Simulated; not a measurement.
# O4C4H2Li2, PBE: a self-consistent calculation at fixed positions

Program: an electronic-structure code (development build), plane waves with its own PAW datasets. The cell is disordered. It was generated, and needn't be a real material.

## Input

Lengths are in Å, energies in eV and positions fractional. Keys for the starting density, mixing and convergence are left out.

```yaml
crystal:
  lattice:
    - [5.166576, 0.440969, -0.458443]
    - [-0.451566, 4.9846, 0.701655]
    - [0.283813, 0.396998, 4.863949]
  atoms:
    - { symbol: O, position: [0.786889, 0.758271, 0.374462] }
    - { symbol: O, position: [0.398888, 0.045723, 0.062042] }
    - { symbol: O, position: [0.305773, 0.859214, 0.452864] }
    - { symbol: O, position: [0.417386, 0.239199, 0.463523] }
    - { symbol: C, position: [0.074827, 0.522245, 0.604834] }
    - { symbol: C, position: [0.572115, 0.664668, 0.738776] }
    - { symbol: C, position: [0.703306, 0.318673, 0.035837] }
    - { symbol: C, position: [0.037047, 0.101544, 0.211373] }
    - { symbol: H, position: [0.430184, 0.326721, 0.78886] }
    - { symbol: H, position: [0.791394, 0.676033, 0.046774] }
    - { symbol: Li, position: [0.208408, 0.588223, 0.093222] }
    - { symbol: Li, position: [0.91778, 0.030127, 0.724446] }
kpoints:
  mp_grid: { grid: [4, 4, 4], shift: [0.0, 0.5, 0.5] }
magnetization:
  spin_polarized: false
scf:
  occupations: { method: fermi_dirac }
  lower_state_search: "off"
hamiltonian:
  pseudopotentials: { kind: paw }
  xc: pbe
basis:
  ecutwfc: 420
```

## Result

- Free energy: -3683.0286 eV per cell, -306.9191 eV per atom (its zero depends on the PAW datasets)
- Energy extrapolated to zero smearing: -3682.9253 eV per cell
- Valence electrons: 48
- k-points at the start of the run: 32
- Spin: not polarised

Electrons near each atom are the smooth valence density's integral over a sphere (radii in Å: O 0.95, C 1.06, H 0.66, Li 1.40). The spheres may overlap, only waves up to 11 Å⁻¹ are summed, and the values aren't ionic charges.

| Atom | Electrons |
|---|---|
| O 1 | 5.30 |
| O 2 | 5.30 |
| O 3 | 5.27 |
| O 4 | 5.26 |
| C 5 | 3.00 |
| C 6 | 3.05 |
| C 7 | 3.06 |
| C 8 | 3.02 |
| H 9 | 0.45 |
| H 10 | 0.48 |
| Li 11 | 2.49 |
| Li 12 | 2.47 |

Long-wave Fourier components of the smooth valence density, as its integral over the cell times exp(-iG·r), in electrons:

| h k l | d, Å | Re | Im |
|---|---|---|---|
| 1 0 0 | 5.204 | -5.45 | -4.01 |
| 0 1 0 | 4.938 | 5.19 | 1.73 |
| 0 0 1 | 4.775 | -5.53 | -5.74 |
| 0 1 1 | 3.868 | 0.43 | -10.4 |
| 1 -1 0 | 3.605 | 0.62 | -7.11 |
| 1 1 0 | 3.559 | -5.30 | -0.79 |
| 1 0 -1 | 3.554 | 1.25 | 2.76 |
| 1 0 1 | 3.484 | -1.84 | 2.36 |
| 1 -1 -1 | 3.144 | 0.68 | 1.10 |
| 0 1 -1 | 3.117 | -0.07 | -0.48 |
| 1 1 1 | 3.067 | 2.41 | 0.73 |
| 1 1 -1 | 2.680 | 2.61 | -5.31 |
| 1 -1 1 | 2.668 | -7.62 | 1.33 |
| 2 0 0 | 2.602 | -1.84 | 7.96 |

This state isn't known to be the ground state.
